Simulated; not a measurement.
# B3Rh9La3, a composed functional: a self-consistent calculation at fixed positions

Program: an electronic-structure code (development build), plane waves with its own PAW datasets. The cell is a slab in vacuum. It was generated, and needn't be a real material.

## Input

Lengths are in Å, energies in eV and positions fractional. Keys for the starting density, mixing and convergence are left out.

```yaml
crystal:
  lattice:
    - [5.952542, 0.0, 0.0]
    - [2.911167, -5.109079, 0.0]
    - [0.0, 0.0, 18.490146]
  atoms:
    - { symbol: B, position: [0.252993, 0.260543, 0.097633] }
    - { symbol: B, position: [0.909496, 0.928809, 0.227403] }
    - { symbol: B, position: [0.580747, 0.591, 0.355772] }
    - { symbol: Rh, position: [0.413695, 0.419499, 0.033154] }
    - { symbol: Rh, position: [0.076738, 0.089737, 0.159372] }
    - { symbol: Rh, position: [0.746282, 0.761068, 0.29045] }
    - { symbol: Rh, position: [0.919419, 0.418334, 0.0326] }
    - { symbol: Rh, position: [0.583001, 0.087685, 0.162752] }
    - { symbol: Rh, position: [0.245846, 0.764999, 0.292326] }
    - { symbol: Rh, position: [0.419347, 0.919025, 0.031832] }
    - { symbol: Rh, position: [0.080562, 0.585413, 0.163204] }
    - { symbol: Rh, position: [0.745225, 0.256862, 0.29295] }
    - { symbol: La, position: [0.921784, 0.916476, 0.032204] }
    - { symbol: La, position: [0.579583, 0.588576, 0.162704] }
    - { symbol: La, position: [0.247165, 0.258447, 0.291509] }
kpoints:
  mp_grid: { grid: [4, 4, 1], shift: [0.5, 0.5, 0.0] }
magnetization:
  spin_polarized: false
scf:
  occupations: { method: cold, width: 0.0428 }
  lower_state_search: "off"
hamiltonian:
  pseudopotentials: { kind: paw }
  xc: { exchange: r2scan, correlation: pbe }
basis:
  ecutwfc: 500
```

## Result

- Free energy: -76996.8168 eV per cell, -5133.1211 eV per atom (its zero depends on the PAW datasets)
- Energy extrapolated to zero smearing: -76996.8154 eV per cell
- Valence electrons: 195
- k-points at the start of the run: 8
- Spin: not polarised

Electrons near each atom are the smooth valence density's integral over a sphere (radii in Å: B 1.15, Rh 1.40, La 1.40). The spheres may overlap, only waves up to 11 Å⁻¹ are summed, and the values aren't ionic charges.

| Atom | Electrons |
|---|---|
| B 1 | 3.46 |
| B 2 | 3.46 |
| B 3 | 2.72 |
| Rh 4 | 16.35 |
| Rh 5 | 16.58 |
| Rh 6 | 16.51 |
| Rh 7 | 16.30 |
| Rh 8 | 16.61 |
| Rh 9 | 16.46 |
| Rh 10 | 16.28 |
| Rh 11 | 16.61 |
| Rh 12 | 16.50 |
| La 13 | 8.36 |
| La 14 | 8.45 |
| La 15 | 8.33 |

Long-wave Fourier components of the smooth valence density, as its integral over the cell times exp(-iG·r), in electrons:

| h k l | d, Å | Re | Im |
|---|---|---|---|
| 0 0 1 | 18.490 | 76.9 | -130 |
| 0 0 2 | 9.245 | -25.3 | -46.7 |
| 0 0 3 | 6.163 | 29.0 | 0.86 |
| 1 0 0 | 5.172 | 0.04 | 0.24 |
| 1 1 0 | 5.115 | -0.27 | 0.17 |
| 0 1 0 | 5.109 | 0.82 | -0.34 |
| 1 0 1 | 4.981 | 3.63 | -13.9 |
| 1 0 -1 | 4.981 | -5.19 | -5.57 |
| 1 1 1 | 4.930 | -5.55 | -4.94 |
| 1 1 -1 | 4.930 | -14.6 | 2.77 |
| 0 1 1 | 4.925 | 1.56 | -14.8 |
| 0 1 -1 | 4.925 | -5.36 | -4.54 |
| 0 0 4 | 4.622 | 26.5 | -40.0 |
| 1 0 2 | 4.514 | -19.3 | -16.6 |

This state isn't known to be the ground state.
